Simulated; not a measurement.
# Bi4Cu4, PBE: a self-consistent calculation at fixed positions

Program: an electronic-structure code (development build), plane waves with its own PAW datasets. The cell is disordered. It was generated, and needn't be a real material.

## Input

Lengths are in Å, energies in eV and positions fractional. Keys for the starting density, mixing and convergence are left out.

```yaml
crystal:
  lattice:
    - [5.973586, -0.316901, -1.33744]
    - [0.035261, 5.14625, 0.861329]
    - [0.747342, -0.229535, 5.563364]
  atoms:
    - { symbol: Bi, position: [0.659544, 0.392814, 0.693004] }
    - { symbol: Bi, position: [0.831597, 0.921274, 0.572087] }
    - { symbol: Cu, position: [0.026472, 0.696852, 0.998318] }
    - { symbol: Cu, position: [0.543033, 0.661903, 0.244829] }
    - { symbol: Bi, position: [0.416857, 0.896858, 0.789785] }
    - { symbol: Bi, position: [0.152383, 0.570204, 0.479757] }
    - { symbol: Cu, position: [0.783135, 0.271354, 0.177927] }
    - { symbol: Cu, position: [0.099986, 0.218225, 0.887934] }
kpoints:
  mp_grid: { grid: [3, 4, 3], shift: [0.0, 0.5, 0.5] }
magnetization:
  spin_polarized: false
scf:
  occupations: { method: fermi_dirac }
  lower_state_search: "off"
hamiltonian:
  pseudopotentials: { kind: paw }
  xc: pbe
basis:
  ecutwfc: 420
```

## Result

- Free energy: -76081.7269 eV per cell, -9510.2159 eV per atom (its zero depends on the PAW datasets)
- Energy extrapolated to zero smearing: -76081.6608 eV per cell
- Valence electrons: 136
- k-points at the start of the run: 18
- Spin: not polarised

Electrons near each atom are the smooth valence density's integral over a sphere (radii in Å: Bi 1.40, Cu 1.40). The spheres may overlap, only waves up to 11 Å⁻¹ are summed, and the values aren't ionic charges.

| Atom | Electrons |
|---|---|
| Bi 1 | 12.99 |
| Bi 2 | 13.06 |
| Cu 3 | 18.38 |
| Cu 4 | 18.34 |
| Bi 5 | 12.99 |
| Bi 6 | 12.94 |
| Cu 7 | 18.35 |
| Cu 8 | 18.38 |

Long-wave Fourier components of the smooth valence density, as the integral over the cell of the density times exp(-iG·r), in electrons:

| h k l | d, Å | Re | Im |
|---|---|---|---|
| 1 0 0 | 6.093 | 14.1 | 13.6 |
| 0 0 1 | 5.559 | 14.8 | 5.17 |
| 0 1 0 | 5.165 | -13.7 | 7.30 |
| 1 0 -1 | 4.269 | -0.43 | -15.9 |
| 1 -1 0 | 4.085 | -11.6 | 10.6 |
| 0 1 1 | 4.028 | 9.67 | 9.73 |
| 1 0 1 | 3.961 | 33.1 | 2.30 |
| 1 1 0 | 3.809 | 14.1 | -12.2 |
| 0 1 -1 | 3.579 | -6.25 | -24.8 |
| 1 -1 -1 | 3.544 | -16.9 | -14.8 |
| 1 1 1 | 3.203 | -6.03 | -31.5 |
| 1 -1 1 | 3.087 | 4.05 | -4.67 |
| 1 1 -1 | 3.085 | -0.20 | 1.76 |
| 2 0 0 | 3.046 | 11.4 | -21.3 |

This state isn't known to be the ground state.
